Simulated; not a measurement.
# Ir4As12, a composed functional: a self-consistent calculation at fixed positions

Program: an electronic-structure code (development build), plane waves with its own PAW datasets. The cell is disordered. It was generated, and needn't be a real material.

## Input

Lengths are in Å, energies in eV and positions fractional. Keys for the starting density, mixing and convergence are left out.

```yaml
crystal:
  lattice:
    - [6.5938, 0.302716, -0.959418]
    - [-0.456567, 6.632553, 0.719786]
    - [-0.82419, -0.359607, 7.086117]
  atoms:
    - { symbol: Ir, position: [0.21989, 0.070718, 0.011633] }
    - { symbol: Ir, position: [0.384567, 0.801491, 0.342735] }
    - { symbol: Ir, position: [0.504012, 0.338169, 0.380385] }
    - { symbol: Ir, position: [0.412116, 0.607454, 0.716994] }
    - { symbol: As, position: [0.117063, 0.486872, 0.390295] }
    - { symbol: As, position: [0.910621, 0.322403, 0.630059] }
    - { symbol: As, position: [0.111859, 0.100153, 0.357758] }
    - { symbol: As, position: [0.730909, 0.17582, 0.153893] }
    - { symbol: As, position: [0.784463, 0.660483, 0.42909] }
    - { symbol: As, position: [0.797962, 0.025833, 0.842815] }
    - { symbol: As, position: [0.056039, 0.801656, 0.728994] }
    - { symbol: As, position: [0.963933, 0.793751, 0.154815] }
    - { symbol: As, position: [0.225782, 0.485105, 0.009742] }
    - { symbol: As, position: [0.821733, 0.528738, 0.89736] }
    - { symbol: As, position: [0.349321, 0.20048, 0.690199] }
    - { symbol: As, position: [0.559992, 0.830364, 0.034836] }
kpoints:
  mp_grid: { grid: [3, 3, 3], shift: [0.0, 0.0, 0.5] }
magnetization:
  spin_polarized: false
scf:
  occupations: { method: fermi_dirac }
  lower_state_search: "off"
hamiltonian:
  pseudopotentials: { kind: paw }
  xc:
    exchange: { pbe: { weight: 1.0, kappa: 0.607, mu: 0.2726 } }
    correlation: lda
basis:
  ecutwfc: 420
```

## Result

- Free energy: -107322.4741 eV per cell, -6707.6546 eV per atom (its zero depends on the PAW datasets)
- Energy extrapolated to zero smearing: -107322.2879 eV per cell
- Valence electrons: 248
- k-points at the start of the run: 14
- Spin: not polarised

Electrons near each atom are the smooth valence density's integral over a sphere (radii in Å: Ir 1.40, As 1.40). The spheres may overlap, only waves up to 11 Å⁻¹ are summed, and the values aren't ionic charges.

| Atom | Electrons |
|---|---|
| Ir 1 | 15.82 |
| Ir 2 | 15.76 |
| Ir 3 | 15.69 |
| Ir 4 | 15.77 |
| As 5 | 14.15 |
| As 6 | 14.04 |
| As 7 | 14.12 |
| As 8 | 13.94 |
| As 9 | 14.07 |
| As 10 | 14.10 |
| As 11 | 14.00 |
| As 12 | 14.26 |
| As 13 | 13.90 |
| As 14 | 14.02 |
| As 15 | 13.92 |
| As 16 | 14.07 |

Long-wave Fourier components of the smooth valence density, as its integral over the cell times exp(-iG·r), in electrons:

| h k l | d, Å | Re | Im |
|---|---|---|---|
| 0 0 1 | 6.888 | 5.81 | -5.02 |
| 0 1 0 | 6.671 | -5.67 | 6.34 |
| 1 0 0 | 6.441 | 14.1 | -12.1 |
| 1 0 -1 | 5.457 | 5.01 | 5.19 |
| 0 1 1 | 4.934 | 27.4 | 2.05 |
| 1 -1 0 | 4.686 | 7.19 | -1.15 |
| 0 1 -1 | 4.662 | 20.5 | 19.2 |
| 1 1 0 | 4.584 | -2.11 | 1.14 |
| 1 -1 -1 | 4.362 | -0.90 | 7.19 |
| 1 0 1 | 4.197 | -1.17 | 13.1 |
| 1 1 -1 | 4.098 | -3.41 | 6.40 |
| 1 1 1 | 3.585 | -4.40 | 13.4 |
| 1 -1 1 | 3.520 | -4.96 | 14.0 |
| 0 0 2 | 3.444 | -3.88 | 18.2 |

This state isn't known to be the ground state.
